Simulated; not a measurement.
# Mo2InO8Rb, r2SCAN: a self-consistent calculation at fixed positions

Program: an electronic-structure code (development build), plane waves with its own PAW datasets. The cell matches entry 1524298 of the Crystallography Open Database, at 0.984 times its volume per atom.

## Input

Lengths are in Å, energies in eV and positions fractional. Keys for the starting density, mixing and convergence are left out.

```yaml
crystal:
  lattice:
    - [5.785434, 0.0, 0.0]
    - [-2.892717, 5.010333, 0.0]
    - [0.0, 0.0, 7.581634]
  atoms:
    - { symbol: Mo, position: [0.3333, 0.6667, 0.24013] }
    - { symbol: Mo, position: [0.6667, 0.3333, 0.75987] }
    - { symbol: In, position: [0.0, 0.0, 0.0] }
    - { symbol: O, position: [0.3333, 0.6667, 0.4935] }
    - { symbol: O, position: [0.6667, 0.3333, 0.5065] }
    - { symbol: Rb, position: [0.0, 0.0, 0.5] }
    - { symbol: O, position: [0.151, 0.302, 0.1738] }
    - { symbol: O, position: [0.698, 0.849, 0.1738] }
    - { symbol: O, position: [0.151, 0.849, 0.1738] }
    - { symbol: O, position: [0.302, 0.151, 0.8262] }
    - { symbol: O, position: [0.849, 0.698, 0.8262] }
    - { symbol: O, position: [0.849, 0.151, 0.8262] }
kpoints:
  mp_grid: { grid: [4, 4, 3], shift: [0.0, 0.0, 0.0] }
magnetization:
  spin_polarized: false
scf:
  occupations: { method: fermi_dirac }
  lower_state_search: "off"
hamiltonian:
  pseudopotentials: { kind: paw }
  xc: r2scan
basis:
  ecutwfc: 500
```

## Result

- Free energy: -23374.5315 eV per cell, -1947.8776 eV per atom (its zero depends on the PAW datasets)
- Energy extrapolated to zero smearing: -23374.5315 eV per cell
- Valence electrons: 98
- k-points at the start of the run: 17
- Spin: not polarised

Electrons near each atom are the smooth valence density's integral over a sphere (radii in Å: Mo 1.40, In 1.40, O 0.95, Rb 1.40). The spheres may overlap, only waves up to 11 Å⁻¹ are summed, and the values aren't ionic charges.

| Atom | Electrons |
|---|---|
| Mo 1 | 13.10 |
| Mo 2 | 13.10 |
| In 3 | 12.24 |
| O 4 | 5.51 |
| O 5 | 5.51 |
| Rb 6 | 7.47 |
| O 7 | 5.72 |
| O 8 | 5.72 |
| O 9 | 5.72 |
| O 10 | 5.72 |
| O 11 | 5.72 |
| O 12 | 5.72 |

Long-wave Fourier components of the smooth valence density, as its integral over the cell times exp(-iG·r), in electrons:

| h k l | d, Å | Re | Im |
|---|---|---|---|
| 0 0 1 | 7.582 | 9.67 | 0.00 |
| 0 1 0 | 5.010 | 9.86 | 0.00 |
| 1 0 0 | 5.010 | 9.86 | 0.00 |
| 1 -1 0 | 5.010 | 9.85 | 0.00 |
| 0 1 1 | 4.180 | 35.6 | 0.00 |
| 0 1 -1 | 4.180 | -11.1 | 0.00 |
| 1 0 1 | 4.180 | -11.1 | 0.00 |
| 1 0 -1 | 4.180 | 35.6 | 0.00 |
| 1 -1 1 | 4.180 | 35.6 | 0.00 |
| 1 -1 -1 | 4.180 | -11.1 | 0.00 |
| 0 0 2 | 3.791 | -11.2 | 0.00 |
| 0 1 2 | 3.023 | 16.3 | 0.00 |
| 0 1 -2 | 3.023 | 4.40 | 0.00 |
| 1 0 2 | 3.023 | 4.40 | 0.00 |

This state isn't known to be the ground state.
